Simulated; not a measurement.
# BaCoB2O6, PBE +U: a self-consistent calculation at fixed positions

Program: an electronic-structure code (development build), plane waves with its own PAW datasets. The cell is a known structure type with other elements put in, at an estimated volume. It was generated, and needn't be a real material.

## Input

Lengths are in Å, energies in eV and positions fractional. Keys for the starting density, mixing and convergence are left out.

```yaml
crystal:
  lattice:
    - [2.488055, 4.309437, 0.0]
    - [-2.488055, 4.309437, 0.0]
    - [-2.488055, 1.436476, 5.413181]
  atoms:
    - { symbol: Ba, position: [0.0, 0.0, 0.0] }
    - { symbol: Co, position: [0.5, 0.0, 0.5] }
    - { symbol: B, position: [0.7658, 0.4684, 0.2974] }
    - { symbol: B, position: [0.2342, 0.5316, 0.7026] }
    - { symbol: O, position: [0.0767, 0.2869, 0.2905] }
    - { symbol: O, position: [0.6364, 0.7862, 0.2905] }
    - { symbol: O, position: [0.5774, 0.3459, 0.2905] }
    - { symbol: O, position: [0.9233, 0.7131, 0.7095] }
    - { symbol: O, position: [0.3636, 0.2138, 0.7095] }
    - { symbol: O, position: [0.4226, 0.6541, 0.7095] }
kpoints:
  mp_grid: { grid: [4, 5, 4], shift: [0.0, 0.0, 0.0] }
magnetization:
  spin_polarized: true
scf:
  occupations: { method: fermi_dirac }
hamiltonian:
  pseudopotentials: { kind: paw }
  xc: pbe
  hubbard:
    projectors: atomic
    sites: [{ species: Co, l: d, u_eff: 5.52 }]
    double_counting: amf
basis:
  ecutwfc: 420
```

## Result

- Free energy: -14799.2675 eV per cell, -1479.9268 eV per atom (its zero depends on the PAW datasets)
- Energy extrapolated to zero smearing: -14799.2099 eV per cell
- Valence electrons: 69
- k-points at the start of the run: 42
- Spin: collinear
- Total spin moment of the cell: about 0.9 μB

Electrons near each atom are the smooth valence density's integral over a sphere (radii in Å: Ba 1.40, Co 1.39, B 1.15, O 0.95). The spheres may overlap, only waves up to 11 Å⁻¹ are summed, and the values aren't ionic charges. The spin moments are the program's own, from other spheres that don't overlap.

| Atom | Electrons | Spin moment, μB |
|---|---|---|
| Ba 1 | 7.34 | 0.00 |
| Co 2 | 17.61 | 0.10 |
| B 3 | 5.58 | 0.00 |
| B 4 | 5.58 | 0.00 |
| O 5 | 5.86 | 0.09 |
| O 6 | 5.86 | 0.09 |
| O 7 | 5.86 | 0.09 |
| O 8 | 5.86 | 0.09 |
| O 9 | 5.86 | 0.09 |
| O 10 | 5.86 | 0.09 |

Eigenvalues of the Hubbard occupation matrices (spin up; spin down):

- Co 2 3d: 0.39 0.39 1.00 1.00 1.00; 0.38 0.38 0.97 0.97 1.00

Long-wave Fourier components of the smooth valence density, as its integral over the cell times exp(-iG·r), in electrons:

| h k l | d, Å | Re | Im |
|---|---|---|---|
| 0 0 1 | 5.413 | -17.9 | 0.00 |
| 1 1 0 | 4.165 | -15.1 | 0.00 |
| 0 1 1 | 4.165 | -15.1 | 0.00 |
| 1 0 0 | 4.165 | -15.1 | 0.00 |
| 1 1 1 | 3.807 | 9.57 | 0.00 |
| 0 1 0 | 3.807 | 9.57 | 0.00 |
| 1 0 -1 | 3.807 | 9.57 | 0.00 |
| 0 1 2 | 2.955 | 25.7 | 0.00 |
| 1 0 1 | 2.955 | 25.7 | 0.00 |
| 1 1 -1 | 2.955 | 25.7 | 0.00 |
| 0 0 2 | 2.707 | -9.24 | 0.00 |
| 0 1 -1 | 2.594 | -0.25 | 0.00 |
| 1 0 -2 | 2.594 | -0.25 | 0.00 |
| 1 1 2 | 2.594 | -0.25 | 0.00 |

This state isn't known to be the ground state.
